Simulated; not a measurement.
# H2O4In2, HSE06: a self-consistent calculation at fixed positions

Program: an electronic-structure code (development build), plane waves with its own PAW datasets. The cell is strained, with displaced atoms. It was generated, and needn't be a real material.

## Input

Lengths are in Å, energies in eV and positions fractional. Keys for the starting density, mixing and convergence are left out.

```yaml
crystal:
  lattice:
    - [5.366897, 0.004216, -0.001148]
    - [0.003655, 4.415086, -0.152663]
    - [-0.000714, -0.109475, 3.296335]
  atoms:
    - { symbol: H, position: [0.522262, 0.214205, 0.98359] }
    - { symbol: H, position: [0.018371, 0.796019, 0.505726] }
    - { symbol: O, position: [0.647964, 0.020855, 0.00261] }
    - { symbol: O, position: [0.137142, 0.986116, 0.506185] }
    - { symbol: O, position: [0.363517, 0.477423, 0.004469] }
    - { symbol: O, position: [0.865618, 0.519583, 0.500699] }
    - { symbol: In, position: [0.00154, 0.264232, 0.011007] }
    - { symbol: In, position: [0.498771, 0.722791, 0.488956] }
kpoints:
  mp_grid: { grid: [2, 3, 3], shift: [0, 0, 0] }
magnetization:
  spin_polarized: false
scf:
  occupations: { method: fermi_dirac, width: 0.1344 }
hamiltonian:
  pseudopotentials: { kind: paw }
  xc: hse06
basis:
  ecutwfc: 420
```

## Result

The hybrid ran on the mesh above. Its free energy and density were then corrected to a 4×4×6 mesh, by adding the change that a PBE run showed between the two meshes.

- Free energy: -13505.0597 eV per cell, -1688.1325 eV per atom (its zero depends on the PAW datasets)
- Valence electrons: 52
- k-points at the start of the run: 10
- Spin: not polarised

Electrons near each atom are the smooth valence density's integral over a sphere (radii in Å: H 0.66, O 0.95, In 1.40). The spheres may overlap, only waves up to 11 Å⁻¹ are summed, and the values aren't ionic charges.

| Atom | Electrons |
|---|---|
| H 1 | 0.86 |
| H 2 | 0.91 |
| O 3 | 5.83 |
| O 4 | 5.87 |
| O 5 | 5.79 |
| O 6 | 5.78 |
| In 7 | 11.69 |
| In 8 | 11.62 |

Long-wave Fourier components of the smooth valence density, as the integral over the cell of the density times exp(-iG·r), in electrons:

| h k l | d, Å | Re | Im |
|---|---|---|---|
| 1 0 0 | 5.367 | 0.37 | 0.05 |
| 0 1 0 | 4.408 | -2.19 | -0.45 |
| 1 1 0 | 3.409 | 0.92 | -13.6 |
| 1 -1 0 | 3.404 | 0.90 | 14.0 |
| 0 0 1 | 3.291 | -0.01 | -1.04 |
| 1 0 -1 | 2.806 | 1.98 | 0.07 |
| 1 0 1 | 2.805 | 2.10 | 0.51 |
| 0 1 -1 | 2.727 | 0.54 | -17.0 |
| 2 0 0 | 2.683 | 11.6 | -0.09 |
| 0 1 1 | 2.555 | 0.46 | -15.3 |
| 1 1 -1 | 2.432 | -0.93 | 11.8 |
| 1 -1 1 | 2.430 | -0.39 | 11.7 |
| 1 1 1 | 2.308 | -2.08 | 11.2 |
| 1 -1 -1 | 2.307 | -2.54 | 11.1 |

This state isn't known to be the ground state.
